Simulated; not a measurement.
# CoF2, HSE06: a self-consistent calculation at fixed positions

Program: an electronic-structure code (development build), plane waves with its own PAW datasets. The cell is a known structure type with other elements put in, at an estimated volume. It was generated, and needn't be a real material.

## Input

Lengths are in Å, energies in eV and positions fractional. Keys for the starting density, mixing and convergence are left out.

```yaml
crystal:
  lattice:
    - [0.0, 2.381791, 2.381791]
    - [2.381791, 0.0, 2.381791]
    - [2.381791, 2.381791, 0.0]
  atoms:
    - { symbol: Co, position: [0.0, 0.0, 0.0], spin: 3.0 }
    - { symbol: F, position: [0.25, 0.25, 0.25], spin: 0.0 }
    - { symbol: F, position: [0.75, 0.75, 0.75], spin: 0.0 }
kpoints:
  mp_grid: { grid: [4, 4, 4], shift: [0, 0, 0] }
magnetization:
  spin_polarized: true
scf:
  occupations: { method: gaussian, width: 0.0953 }
hamiltonian:
  pseudopotentials: { kind: paw }
  xc: hse06
basis:
  ecutwfc: 420
```

## Result

The hybrid ran on the mesh above. Its free energy and density were then corrected to a 6×6×6 mesh, by adding the change that a PBE run showed between the two meshes.

- Free energy: -6741.7683 eV per cell, -2247.2561 eV per atom (its zero depends on the PAW datasets)
- Valence electrons: 31
- k-points at the start of the run: 8
- Spin: collinear
- Total spin moment of the cell: about 3.0 μB

Electrons near each atom are the smooth valence density's integral over a sphere (radii in Å: Co 1.39, F 0.96). The spheres may overlap, only waves up to 11 Å⁻¹ are summed, and the values aren't ionic charges. The spin moments are the program's own, from other spheres that don't overlap.

| Atom | Electrons | Spin moment, μB |
|---|---|---|
| Co 1 | 16.61 | 2.67 |
| F 2 | 6.84 | 0.10 |
| F 3 | 6.84 | 0.10 |

Long-wave Fourier components of the smooth valence density, as the integral over the cell of the density times exp(-iG·r), in electrons:

| h k l | d, Å | Re | Im |
|---|---|---|---|
| 0 0 1 | 2.750 | 11.9 | 0.00 |
| 0 1 0 | 2.750 | 11.9 | 0.00 |
| 1 0 0 | 2.750 | 11.9 | 0.00 |
| 1 1 1 | 2.750 | 11.9 | 0.00 |
| 0 1 1 | 2.382 | 1.47 | 0.00 |
| 1 0 1 | 2.382 | 1.47 | 0.00 |
| 1 1 0 | 2.382 | 1.47 | 0.00 |
| 0 1 -1 | 1.684 | 14.7 | 0.00 |
| 1 0 -1 | 1.684 | 14.7 | 0.00 |
| 1 1 2 | 1.684 | 14.7 | 0.00 |
| 1 2 1 | 1.684 | 14.7 | 0.00 |
| 1 -1 0 | 1.684 | 14.7 | 0.00 |
| 2 1 1 | 1.684 | 14.7 | 0.00 |
| 0 1 2 | 1.436 | 6.81 | 0.00 |

This state isn't known to be the ground state. The atoms' spin moments are those before the correction to the finer mesh. A hybrid can settle in a wrong state on a partly filled d or f shell, so these values are doubtful.
